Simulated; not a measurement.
# Ag2O4Al2, r2SCAN: a self-consistent calculation at fixed positions

Program: an electronic-structure code (development build), plane waves with its own PAW datasets. The cell is strained, with displaced atoms. It was generated, and needn't be a real material.

## Input

Lengths are in Å, energies in eV and positions fractional. Keys for the starting density, mixing and convergence are left out.

```yaml
crystal:
  lattice:
    - [2.971292, 0.000498, -0.021745]
    - [-1.485214, 2.557277, -0.001665]
    - [-0.091747, -0.061084, 12.427558]
  atoms:
    - { symbol: Ag, position: [0.320792, 0.713145, 0.246015] }
    - { symbol: Ag, position: [0.755862, 0.390497, 0.749619] }
    - { symbol: O, position: [0.289787, 0.662741, 0.077489] }
    - { symbol: O, position: [0.658094, 0.35968, 0.574779] }
    - { symbol: O, position: [0.355393, 0.640106, 0.418674] }
    - { symbol: O, position: [0.675673, 0.382953, 0.917279] }
    - { symbol: Al, position: [0.991637, 0.007392, 0.001079] }
    - { symbol: Al, position: [0.012648, 0.953242, 0.500927] }
kpoints:
  mp_grid: { grid: [7, 7, 2], shift: [0.5, 0.5, 0.5] }
magnetization:
  spin_polarized: false
scf:
  occupations: { method: cold, width: 0.2267 }
  lower_state_search: "off"
hamiltonian:
  pseudopotentials: { kind: paw }
  xc: r2scan
basis:
  ecutwfc: 500
```

## Result

- Free energy: -18569.4260 eV per cell, -2321.1782 eV per atom (its zero depends on the PAW datasets)
- Energy extrapolated to zero smearing: -18569.4260 eV per cell
- Valence electrons: 68
- k-points at the start of the run: 49
- Spin: not polarised

Electrons near each atom are the smooth valence density's integral over a sphere (radii in Å: Ag 1.40, O 0.95, Al 1.40). The spheres may overlap, only waves up to 11 Å⁻¹ are summed, and the values aren't ionic charges.

| Atom | Electrons |
|---|---|
| Ag 1 | 18.10 |
| Ag 2 | 18.08 |
| O 3 | 5.83 |
| O 4 | 5.84 |
| O 5 | 5.78 |
| O 6 | 5.79 |
| Al 7 | 3.24 |
| Al 8 | 3.45 |

Long-wave Fourier components of the smooth valence density, as the integral over the cell of the density times exp(-iG·r), in electrons:

| h k l | d, Å | Re | Im |
|---|---|---|---|
| 0 0 1 | 12.426 | 0.33 | -0.04 |
| 0 0 2 | 6.213 | -17.8 | -0.48 |
| 0 0 3 | 4.142 | -1.43 | -0.07 |
| 0 0 4 | 3.107 | 19.5 | 0.89 |
| 1 0 0 | 2.569 | -11.6 | 0.97 |
| 1 -1 0 | 2.569 | -21.7 | -2.36 |
| 0 1 0 | 2.557 | -21.1 | 4.53 |
| 1 0 -1 | 2.525 | 28.9 | -5.72 |
| 1 -1 -1 | 2.519 | -23.6 | -2.47 |
| 1 -1 1 | 2.512 | 20.0 | 1.40 |
| 0 1 -1 | 2.510 | -23.2 | 7.30 |
| 1 0 1 | 2.507 | -25.7 | 4.00 |
| 0 1 1 | 2.500 | 23.2 | -5.29 |
| 0 0 5 | 2.485 | 0.93 | 0.19 |

This state isn't known to be the ground state.
